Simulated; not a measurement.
# Ge2Lu2Au2, a composed functional: a self-consistent calculation at fixed positions

Program: an electronic-structure code (development build), plane waves with its own PAW datasets. The cell is disordered. It was generated, and needn't be a real material.

## Input

Lengths are in Å, energies in eV and positions fractional. Keys for the starting density, mixing and convergence are left out.

```yaml
crystal:
  lattice:
    - [4.195704, -0.78147, -0.496912]
    - [0.274199, 5.176607, -0.422657]
    - [-0.434118, 0.448641, 5.984591]
  atoms:
    - { symbol: Ge, position: [0.93878, 0.794145, 0.0608] }
    - { symbol: Ge, position: [0.314011, 0.979973, 0.410892] }
    - { symbol: Lu, position: [0.406577, 0.495547, 0.686187] }
    - { symbol: Lu, position: [0.813636, 0.320411, 0.277408] }
    - { symbol: Au, position: [0.439152, 0.000381, 0.900703] }
    - { symbol: Au, position: [0.871236, 0.940568, 0.638433] }
kpoints:
  mp_grid: { grid: [4, 4, 3], shift: [0.0, 0.0, 0.5] }
magnetization:
  spin_polarized: false
scf:
  occupations: { method: methfessel_paxton, width: 0.0206 }
  lower_state_search: "off"
hamiltonian:
  pseudopotentials: { kind: paw }
  xc: { exchange: r2scan, correlation: pbe }
basis:
  ecutwfc: 500
```

## Result

- Free energy: -64411.8991 eV per cell, -10735.3165 eV per atom (its zero depends on the PAW datasets)
- Energy extrapolated to zero smearing: -64411.8991 eV per cell
- Valence electrons: 116
- k-points at the start of the run: 26
- Spin: not polarised

Electrons near each atom are the smooth valence density's integral over a sphere (radii in Å: Ge 1.40, Lu 1.40, Au 1.40). The spheres may overlap, only waves up to 11 Å⁻¹ are summed, and the values aren't ionic charges.

| Atom | Electrons |
|---|---|
| Ge 1 | 13.14 |
| Ge 2 | 13.19 |
| Lu 3 | 22.83 |
| Lu 4 | 22.85 |
| Au 5 | 18.15 |
| Au 6 | 18.13 |

Long-wave Fourier components of the smooth valence density, as the integral over the cell of the density times exp(-iG·r), in electrons:

| h k l | d, Å | Re | Im |
|---|---|---|---|
| 0 0 1 | 5.893 | -8.69 | 9.64 |
| 0 1 0 | 5.160 | 15.5 | -1.08 |
| 1 0 0 | 4.178 | -6.25 | 6.39 |
| 0 1 -1 | 3.952 | 21.7 | 6.98 |
| 0 1 1 | 3.816 | -10.4 | 10.1 |
| 1 0 -1 | 3.788 | -17.5 | 26.6 |
| 1 -1 0 | 3.465 | -1.95 | -7.68 |
| 1 -1 -1 | 3.194 | 8.80 | -44.3 |
| 1 0 1 | 3.124 | 19.0 | -18.8 |
| 1 1 0 | 3.065 | 15.3 | 3.98 |
| 0 0 2 | 2.946 | -14.8 | -4.94 |
| 1 1 -1 | 2.930 | 10.8 | 4.14 |
| 1 -1 1 | 2.816 | -25.1 | 21.4 |
| 1 0 -2 | 2.675 | -6.15 | 2.38 |

This state isn't known to be the ground state.
